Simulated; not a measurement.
# Pt4As8, r2SCAN: a self-consistent calculation at fixed positions

Program: an electronic-structure code (development build), plane waves with its own PAW datasets. The cell is strained, with displaced atoms. It was generated, and needn't be a real material.

## Input

Lengths are in Å, energies in eV and positions fractional. Keys for the starting density, mixing and convergence are left out.

```yaml
crystal:
  lattice:
    - [5.90009, -0.0254, 0.016674]
    - [-0.0254, 5.894228, 0.102125]
    - [0.016674, 0.102125, 5.79011]
  atoms:
    - { symbol: Pt, position: [0.997172, 0.002923, 0.999883] }
    - { symbol: Pt, position: [0.499715, 0.001792, 0.497973] }
    - { symbol: Pt, position: [0.499704, 0.502288, 0.996593] }
    - { symbol: Pt, position: [0.006902, 0.500565, 0.499032] }
    - { symbol: As, position: [0.388295, 0.387267, 0.376881] }
    - { symbol: As, position: [0.112212, 0.615274, 0.880699] }
    - { symbol: As, position: [0.880649, 0.121259, 0.612586] }
    - { symbol: As, position: [0.61383, 0.879028, 0.110672] }
    - { symbol: As, position: [0.610607, 0.620354, 0.614766] }
    - { symbol: As, position: [0.88581, 0.383426, 0.115125] }
    - { symbol: As, position: [0.111019, 0.890018, 0.38584] }
    - { symbol: As, position: [0.375929, 0.116817, 0.885852] }
kpoints:
  mp_grid: { grid: [3, 3, 3], shift: [0.5, 0.5, 0.5] }
magnetization:
  spin_polarized: false
scf:
  occupations: { method: fermi_dirac }
  lower_state_search: "off"
hamiltonian:
  pseudopotentials: { kind: paw }
  xc: r2scan
basis:
  ecutwfc: 500
```

## Result

- Free energy: -89070.0472 eV per cell, -7422.5039 eV per atom (its zero depends on the PAW datasets)
- Energy extrapolated to zero smearing: -89070.0464 eV per cell
- Valence electrons: 192
- k-points at the start of the run: 14
- Spin: not polarised

Electrons near each atom are the smooth valence density's integral over a sphere (radii in Å: Pt 1.40, As 1.40). The spheres may overlap, only waves up to 11 Å⁻¹ are summed, and the values aren't ionic charges.

| Atom | Electrons |
|---|---|
| Pt 1 | 17.44 |
| Pt 2 | 17.41 |
| Pt 3 | 17.46 |
| Pt 4 | 17.42 |
| As 5 | 14.51 |
| As 6 | 14.46 |
| As 7 | 14.50 |
| As 8 | 14.46 |
| As 9 | 14.47 |
| As 10 | 14.46 |
| As 11 | 14.48 |
| As 12 | 14.44 |

Long-wave Fourier components of the smooth valence density, as the integral over the cell of the density times exp(-iG·r), in electrons:

| h k l | d, Å | Re | Im |
|---|---|---|---|
| 1 0 0 | 5.900 | 0.18 | -0.51 |
| 0 1 0 | 5.891 | -0.23 | -0.24 |
| 0 0 1 | 5.787 | 0.27 | -0.08 |
| 0 1 1 | 4.203 | -0.98 | -0.07 |
| 1 -1 0 | 4.187 | 1.02 | 1.83 |
| 1 1 0 | 4.151 | 0.25 | -0.80 |
| 1 0 1 | 4.144 | 0.19 | 0.33 |
| 1 0 -1 | 4.119 | -0.26 | -0.10 |
| 0 1 -1 | 4.058 | 0.26 | 0.22 |
| 1 -1 -1 | 3.426 | 13.4 | 0.53 |
| 1 1 1 | 3.420 | 11.3 | -1.52 |
| 1 -1 1 | 3.360 | 12.6 | -0.99 |
| 1 1 -1 | 3.328 | 10.5 | -0.89 |
| 2 0 0 | 2.950 | 53.1 | -0.19 |

This state isn't known to be the ground state.
